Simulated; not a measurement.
# Zn4C4O12, a composed functional: a self-consistent calculation at fixed positions

Program: an electronic-structure code (development build), plane waves with its own PAW datasets. The cell is strained, with displaced atoms. It was generated, and needn't be a real material.

## Input

Lengths are in Å, energies in eV and positions fractional. Keys for the starting density, mixing and convergence are left out.

```yaml
crystal:
  lattice:
    - [4.465159, 2.575672, -4.96557]
    - [-2.189303, 3.925785, 0.073608]
    - [2.163843, 1.385385, 4.954035]
  atoms:
    - { symbol: Zn, position: [0.015012, 0.975893, 0.029254] }
    - { symbol: Zn, position: [0.495407, 0.504823, 0.525044] }
    - { symbol: Zn, position: [0.999499, 0.506195, 0.510619] }
    - { symbol: Zn, position: [0.494831, 0.992526, 0.001813] }
    - { symbol: C, position: [0.229228, 0.497971, 0.027517] }
    - { symbol: C, position: [0.754462, 0.017665, 0.496184] }
    - { symbol: C, position: [0.244161, 0.99416, 0.500878] }
    - { symbol: C, position: [0.75474, 0.477213, 0.026707] }
    - { symbol: O, position: [0.389135, 0.379748, 0.137202] }
    - { symbol: O, position: [0.882021, 0.85944, 0.635585] }
    - { symbol: O, position: [0.237433, 0.756482, 0.999964] }
    - { symbol: O, position: [0.736329, 0.29547, 0.49607] }
    - { symbol: O, position: [0.109383, 0.330661, 0.846786] }
    - { symbol: O, position: [0.604791, 0.858127, 0.363037] }
    - { symbol: O, position: [0.094998, 0.140925, 0.355897] }
    - { symbol: O, position: [0.611859, 0.648471, 0.868516] }
    - { symbol: O, position: [0.262998, 0.703553, 0.502912] }
    - { symbol: O, position: [0.74421, 0.201419, 0.008554] }
    - { symbol: O, position: [0.397639, 0.138827, 0.647642] }
    - { symbol: O, position: [0.895895, 0.663943, 0.140638] }
kpoints:
  mp_grid: { grid: [3, 4, 4], shift: [0.0, 0.5, 0.0] }
magnetization:
  spin_polarized: false
scf:
  occupations: { method: fermi_dirac }
  lower_state_search: "off"
hamiltonian:
  pseudopotentials: { kind: paw }
  xc: { exchange: { rpw86: 0.22, pbe: 0.78 }, correlation: pbe }
basis:
  ecutwfc: 420
```

## Result

- Free energy: -21126.5702 eV per cell, -1056.3285 eV per atom (its zero depends on the PAW datasets)
- Energy extrapolated to zero smearing: -21126.5702 eV per cell
- Valence electrons: 136
- k-points at the start of the run: 24
- Spin: not polarised

Electrons near each atom are the smooth valence density's integral over a sphere (radii in Å: Zn 1.40, C 1.06, O 0.95). The spheres may overlap, only waves up to 11 Å⁻¹ are summed, and the values aren't ionic charges.

| Atom | Electrons |
|---|---|
| Zn 1 | 12.23 |
| Zn 2 | 12.10 |
| Zn 3 | 11.76 |
| Zn 4 | 11.77 |
| C 5 | 6.41 |
| C 6 | 6.18 |
| C 7 | 5.57 |
| C 8 | 5.65 |
| O 9 | 6.07 |
| O 10 | 6.10 |
| O 11 | 6.23 |
| O 12 | 6.06 |
| O 13 | 5.92 |
| O 14 | 5.96 |
| O 15 | 6.00 |
| O 16 | 5.94 |
| O 17 | 6.00 |
| O 18 | 6.04 |
| O 19 | 5.94 |
| O 20 | 5.98 |

Long-wave Fourier components of the smooth valence density, as the integral over the cell of the density times exp(-iG·r), in electrons:

| h k l | d, Å | Re | Im |
|---|---|---|---|
| 1 0 0 | 6.861 | -0.01 | -0.98 |
| 0 0 1 | 5.345 | -0.08 | -0.92 |
| 1 0 -1 | 4.956 | 0.13 | 1.58 |
| 0 1 0 | 4.491 | -0.21 | 2.86 |
| 1 1 0 | 3.778 | 1.28 | 2.00 |
| 1 -1 0 | 3.738 | 0.48 | 0.36 |
| 1 0 1 | 3.732 | 1.18 | -4.31 |
| 0 1 1 | 3.515 | 17.1 | -0.97 |
| 2 0 0 | 3.430 | 16.2 | -1.98 |
| 1 -1 -1 | 3.383 | 0.12 | -1.50 |
| 0 1 -1 | 3.366 | 14.8 | 3.90 |
| 2 0 -1 | 3.354 | -0.35 | -3.29 |
| 1 1 -1 | 3.276 | -1.20 | 3.53 |
| 1 1 1 | 2.924 | 0.96 | -1.40 |

This state isn't known to be the ground state.
